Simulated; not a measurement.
# Si2Ru2Sm, a composed functional: a self-consistent calculation at fixed positions

Program: an electronic-structure code (development build), plane waves with its own PAW datasets. The cell is a known structure type with other elements put in, at an estimated volume. It was generated, and needn't be a real material.

## Input

Lengths are in Å, energies in eV and positions fractional. Keys for the starting density, mixing and convergence are left out.

```yaml
crystal:
  lattice:
    - [0.0, 4.280269, 0.0]
    - [4.280269, 0.0, 0.0]
    - [2.140135, 2.140135, -4.939051]
  atoms:
    - { symbol: Si, position: [0.371, 0.371, 0.258] }
    - { symbol: Si, position: [0.629, 0.629, 0.742] }
    - { symbol: Ru, position: [0.75, 0.25, 0.5] }
    - { symbol: Ru, position: [0.25, 0.75, 0.5] }
    - { symbol: Sm, position: [0.0, 0.0, 0.0] }
kpoints:
  mp_grid: { grid: [5, 5, 4], shift: [0.5, 0.5, 0.5] }
magnetization:
  spin_polarized: false
scf:
  occupations: { method: cold, width: 0.0748 }
hamiltonian:
  pseudopotentials: { kind: paw }
  xc: { exchange: r2scan, correlation: pbe }
basis:
  ecutwfc: 500
```

## Result

- Free energy: -21314.6375 eV per cell, -4262.9275 eV per atom (its zero depends on the PAW datasets)
- Energy extrapolated to zero smearing: -21314.6441 eV per cell
- Valence electrons: 56
- k-points at the start of the run: 50 (the crystal's symmetry wasn't imposed)
- Spin: not polarised

Electrons near each atom are the smooth valence density's integral over a sphere (radii in Å: Si 1.40, Ru 1.40, Sm 1.40). The spheres may overlap, only waves up to 11 Å⁻¹ are summed, and the values aren't ionic charges.

| Atom | Electrons |
|---|---|
| Si 1 | 3.74 |
| Si 2 | 3.74 |
| Ru 3 | 15.28 |
| Ru 4 | 15.28 |
| Sm 5 | 13.63 |

Long-wave Fourier components of the smooth valence density, as its integral over the cell times exp(-iG·r), in electrons:

| h k l | d, Å | Re | Im |
|---|---|---|---|
| 0 0 1 | 4.939 | -14.4 | 0.00 |
| 0 1 1 | 3.927 | 8.13 | 0.00 |
| 1 0 1 | 3.927 | 8.14 | 0.00 |
| 0 1 0 | 3.927 | 8.13 | 0.00 |
| 1 0 0 | 3.927 | 8.14 | 0.00 |
| 1 -1 0 | 3.027 | -8.58 | 0.00 |
| 1 1 1 | 3.027 | -8.59 | 0.00 |
| 0 1 2 | 2.610 | 8.48 | 0.00 |
| 1 0 2 | 2.610 | 8.48 | 0.00 |
| 0 1 -1 | 2.610 | 8.48 | 0.00 |
| 1 0 -1 | 2.610 | 8.48 | 0.00 |
| 1 1 2 | 2.581 | 23.8 | 0.00 |
| 1 -1 1 | 2.581 | 23.8 | 0.00 |
| 1 -1 -1 | 2.581 | 23.8 | 0.00 |

This state isn't known to be the ground state.
